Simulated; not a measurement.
# Gd3Pd7P4, PBE: a self-consistent calculation at fixed positions

Program: an electronic-structure code (development build), plane waves with its own PAW datasets. The cell is strained, with displaced atoms. It was generated, and needn't be a real material.

## Input

Lengths are in Å, energies in eV and positions fractional. Keys for the starting density, mixing and convergence are left out.

```yaml
crystal:
  lattice:
    - [0.015039, 4.068369, -0.005079]
    - [7.788046, -2.005324, 0.008589]
    - [-2.208561, 2.035664, -7.747939]
  atoms:
    - { symbol: Gd, position: [0.681052, 0.686841, 0.336593] }
    - { symbol: Gd, position: [0.318334, 0.356583, 0.680149] }
    - { symbol: Gd, position: [0.002383, 0.982516, 0.025318] }
    - { symbol: Pd, position: [0.481689, 0.271144, 0.256568] }
    - { symbol: Pd, position: [0.525617, 0.738017, 0.726374] }
    - { symbol: Pd, position: [0.267209, 0.976407, 0.370169] }
    - { symbol: Pd, position: [0.669383, 0.0317, 0.646655] }
    - { symbol: Pd, position: [0.212897, 0.405899, 0.085281] }
    - { symbol: Pd, position: [0.827712, 0.570584, 0.911883] }
    - { symbol: Pd, position: [1.9e-05, 0.511254, 0.512037] }
    - { symbol: P, position: [0.312754, 0.762118, 0.060791] }
    - { symbol: P, position: [0.677598, 0.252402, 0.92752] }
    - { symbol: P, position: [0.131526, 0.79814, 0.597517] }
    - { symbol: P, position: [0.866629, 0.163262, 0.391423] }
kpoints:
  mp_grid: { grid: [5, 3, 3], shift: [0.5, 0.0, 0.0] }
magnetization:
  spin_polarized: false
scf:
  occupations: { method: fermi_dirac }
  lower_state_search: "off"
hamiltonian:
  pseudopotentials: { kind: paw }
  xc: pbe
basis:
  ecutwfc: 420
```

## Result

- Free energy: -79819.8687 eV per cell, -5701.4192 eV per atom (its zero depends on the PAW datasets)
- Energy extrapolated to zero smearing: -79818.5533 eV per cell
- Valence electrons: 200
- k-points at the start of the run: 23
- Spin: not polarised

Electrons near each atom are the smooth valence density's integral over a sphere (radii in Å: Gd 1.40, Pd 1.40, P 1.39). The spheres may overlap, only waves up to 11 Å⁻¹ are summed, and the values aren't ionic charges.

| Atom | Electrons |
|---|---|
| Gd 1 | 15.91 |
| Gd 2 | 15.91 |
| Gd 3 | 15.93 |
| Pd 4 | 17.37 |
| Pd 5 | 17.53 |
| Pd 6 | 17.47 |
| Pd 7 | 17.43 |
| Pd 8 | 17.34 |
| Pd 9 | 17.37 |
| Pd 10 | 17.57 |
| P 11 | 4.66 |
| P 12 | 4.66 |
| P 13 | 5.12 |
| P 14 | 4.72 |

Long-wave Fourier components of the smooth valence density, as its integral over the cell times exp(-iG·r), in electrons:

| h k l | d, Å | Re | Im |
|---|---|---|---|
| 0 0 1 | 7.744 | -11.1 | 0.76 |
| 0 1 0 | 7.493 | -12.7 | 2.73 |
| 0 1 -1 | 6.327 | 5.52 | 1.61 |
| 0 1 1 | 4.768 | -20.6 | -11.1 |
| 0 1 -2 | 3.907 | 14.0 | 4.20 |
| 1 0 0 | 3.878 | -8.49 | -2.58 |
| 0 0 2 | 3.872 | -1.86 | -6.43 |
| 1 -1 1 | 3.868 | -7.20 | -12.5 |
| 0 2 -1 | 3.809 | -4.29 | 2.06 |
| 1 0 1 | 3.751 | -1.21 | -4.25 |
| 0 2 0 | 3.747 | 18.0 | 5.97 |
| 1 -1 0 | 3.733 | 14.8 | -2.81 |
| 1 0 -1 | 3.240 | 28.3 | 2.62 |
| 1 -1 2 | 3.240 | 27.0 | -5.83 |

This state isn't known to be the ground state.
